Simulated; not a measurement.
# V4Cr2Cl8, a composed functional: a self-consistent calculation at fixed positions

Program: an electronic-structure code (development build), plane waves with its own PAW datasets. The cell is a known structure type with other elements put in, then strained and with its atoms displaced. It was generated, and needn't be a real material.

## Input

Lengths are in Å, energies in eV and positions fractional. Keys for the starting density, mixing and convergence are left out.

```yaml
crystal:
  lattice:
    - [-7.613753, 0.031804, 0.154643]
    - [3.39433, -3.790638, 5.129856]
    - [-3.605589, 3.690497, 5.19716]
  atoms:
    - { symbol: V, position: [0.764306, 0.823125, 0.813349] }
    - { symbol: V, position: [0.246954, 0.190403, 0.202531] }
    - { symbol: V, position: [0.997711, 0.494539, 0.502217] }
    - { symbol: V, position: [0.472066, 0.480127, 0.502999] }
    - { symbol: Cr, position: [0.494856, 0.010486, 0.502825] }
    - { symbol: Cr, position: [0.986849, 0.480885, 0.018684] }
    - { symbol: Cl, position: [0.984047, 0.263233, 0.768131] }
    - { symbol: Cl, position: [0.512774, 0.755377, 0.261788] }
    - { symbol: Cl, position: [0.995154, 0.74374, 0.235685] }
    - { symbol: Cl, position: [0.482918, 0.247007, 0.745705] }
    - { symbol: Cl, position: [0.999822, 0.265593, 0.253584] }
    - { symbol: Cl, position: [0.493756, 0.224187, 0.273086] }
    - { symbol: Cl, position: [0.985991, 0.724436, 0.737465] }
    - { symbol: Cl, position: [0.504983, 0.752971, 0.739747] }
kpoints:
  mp_grid: { grid: [3, 3, 3], shift: [0.0, 0.0, 0.5] }
magnetization:
  spin_polarized: false
scf:
  occupations: { method: cold, width: 0.013 }
  lower_state_search: "off"
hamiltonian:
  pseudopotentials: { kind: paw }
  xc: { exchange: rpbe, correlation: pbe }
basis:
  ecutwfc: 420
```

## Result

- Free energy: -27093.0541 eV per cell, -1935.2182 eV per atom (its zero depends on the PAW datasets)
- Energy extrapolated to zero smearing: -27093.0541 eV per cell
- Valence electrons: 136
- k-points at the start of the run: 14
- Spin: not polarised

Electrons near each atom are the smooth valence density's integral over a sphere (radii in Å: V 1.40, Cr 1.40, Cl 1.28). The spheres may overlap, only waves up to 11 Å⁻¹ are summed, and the values aren't ionic charges.

| Atom | Electrons |
|---|---|
| V 1 | 12.59 |
| V 2 | 12.45 |
| V 3 | 11.86 |
| V 4 | 11.83 |
| Cr 5 | 13.11 |
| Cr 6 | 13.07 |
| Cl 7 | 6.28 |
| Cl 8 | 6.25 |
| Cl 9 | 6.23 |
| Cl 10 | 6.25 |
| Cl 11 | 6.52 |
| Cl 12 | 6.50 |
| Cl 13 | 6.59 |
| Cl 14 | 6.37 |

Long-wave Fourier components of the smooth valence density, as its integral over the cell times exp(-iG·r), in electrons:

| h k l | d, Å | Re | Im |
|---|---|---|---|
| 1 0 1 | 6.229 | 6.03 | 3.23 |
| 0 1 0 | 6.099 | -14.3 | -4.48 |
| 1 -1 0 | 6.002 | -5.44 | 0.15 |
| 0 0 1 | 5.984 | -16.3 | -1.25 |
| 1 0 0 | 5.534 | 1.39 | -0.18 |
| 0 1 1 | 5.160 | -17.9 | 2.10 |
| 1 -1 1 | 5.122 | -0.07 | 2.88 |
| 1 1 1 | 3.858 | -13.2 | -2.25 |
| 2 -1 1 | 3.793 | -21.4 | 1.35 |
| 0 1 -1 | 3.725 | 16.6 | 0.96 |
| 1 -1 -1 | 3.695 | 12.1 | 0.70 |
| 1 0 2 | 3.658 | -12.8 | -3.54 |
| 1 -2 0 | 3.612 | 13.3 | -4.31 |
| 2 0 1 | 3.353 | -28.3 | -2.23 |

This state isn't known to be the ground state.
